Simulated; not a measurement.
# B2Se3Ce3Ni2, r2SCAN: a self-consistent calculation at fixed positions

Program: an electronic-structure code (development build), plane waves with its own PAW datasets. The cell is a known structure type with other elements put in, then strained and with its atoms displaced. It was generated, and needn't be a real material.

## Input

Lengths are in Å, energies in eV and positions fractional. Keys for the starting density, mixing and convergence are left out.

```yaml
crystal:
  lattice:
    - [0.052407, 3.902505, -0.065842]
    - [3.894118, 0.052407, 0.03414]
    - [1.876597, 2.163887, -11.153038]
  atoms:
    - { symbol: B, position: [0.20522, 0.180446, 0.605979] }
    - { symbol: B, position: [0.823477, 0.810375, 0.396283] }
    - { symbol: Se, position: [0.118855, 0.095486, 0.767527] }
    - { symbol: Se, position: [0.890282, 0.874561, 0.228344] }
    - { symbol: Ce, position: [0.368725, 0.360553, 0.260979] }
    - { symbol: Ce, position: [0.632865, 0.610948, 0.753046] }
    - { symbol: Se, position: [0.502474, 0.510359, 0.0012] }
    - { symbol: Ce, position: [0.006079, 0.986958, 0.996112] }
    - { symbol: Ni, position: [0.259261, 0.771431, 0.494561] }
    - { symbol: Ni, position: [0.734657, 0.256242, 0.503922] }
kpoints:
  mp_grid: { grid: [5, 5, 2], shift: [0.5, 0.0, 0.0] }
magnetization:
  spin_polarized: false
scf:
  occupations: { method: cold, width: 0.0378 }
  lower_state_search: standard
hamiltonian:
  pseudopotentials: { kind: paw }
  xc: r2scan
basis:
  ecutwfc: 500
```

## Result

- Free energy: -48213.3991 eV per cell, -4821.3399 eV per atom (its zero depends on the PAW datasets)
- Energy extrapolated to zero smearing: -48213.3995 eV per cell
- Valence electrons: 126
- k-points at the start of the run: 26
- Spin: not polarised

Electrons near each atom are the smooth valence density's integral over a sphere (radii in Å: B 1.15, Se 1.40, Ce 1.40, Ni 1.38). The spheres may overlap, only waves up to 11 Å⁻¹ are summed, and the values aren't ionic charges.

| Atom | Electrons |
|---|---|
| B 1 | 3.01 |
| B 2 | 2.90 |
| Se 3 | 15.91 |
| Se 4 | 15.80 |
| Ce 5 | 9.46 |
| Ce 6 | 9.52 |
| Se 7 | 15.54 |
| Ce 8 | 9.73 |
| Ni 9 | 17.62 |
| Ni 10 | 17.61 |

Long-wave Fourier components of the smooth valence density, as its integral over the cell times exp(-iG·r), in electrons:

| h k l | d, Å | Re | Im |
|---|---|---|---|
| 0 0 1 | 11.131 | -9.89 | 0.10 |
| 0 0 2 | 5.566 | 12.3 | 1.39 |
| 1 0 1 | 3.864 | 5.77 | 0.30 |
| 0 1 0 | 3.846 | 6.91 | 2.27 |
| 0 1 1 | 3.823 | 3.52 | 3.21 |
| 1 0 0 | 3.819 | 3.06 | -0.72 |
| 0 0 3 | 3.710 | -17.8 | -0.72 |
| 1 0 2 | 3.501 | -14.9 | -0.03 |
| 0 1 -1 | 3.473 | -15.9 | 1.21 |
| 0 1 2 | 3.422 | -14.6 | 0.02 |
| 1 0 -1 | 3.405 | -10.7 | 0.91 |
| 1 0 3 | 2.984 | -17.1 | -0.80 |
| 0 1 -2 | 2.957 | -14.5 | 0.26 |
| 0 1 3 | 2.905 | -15.7 | -1.17 |

This state isn't known to be the ground state.
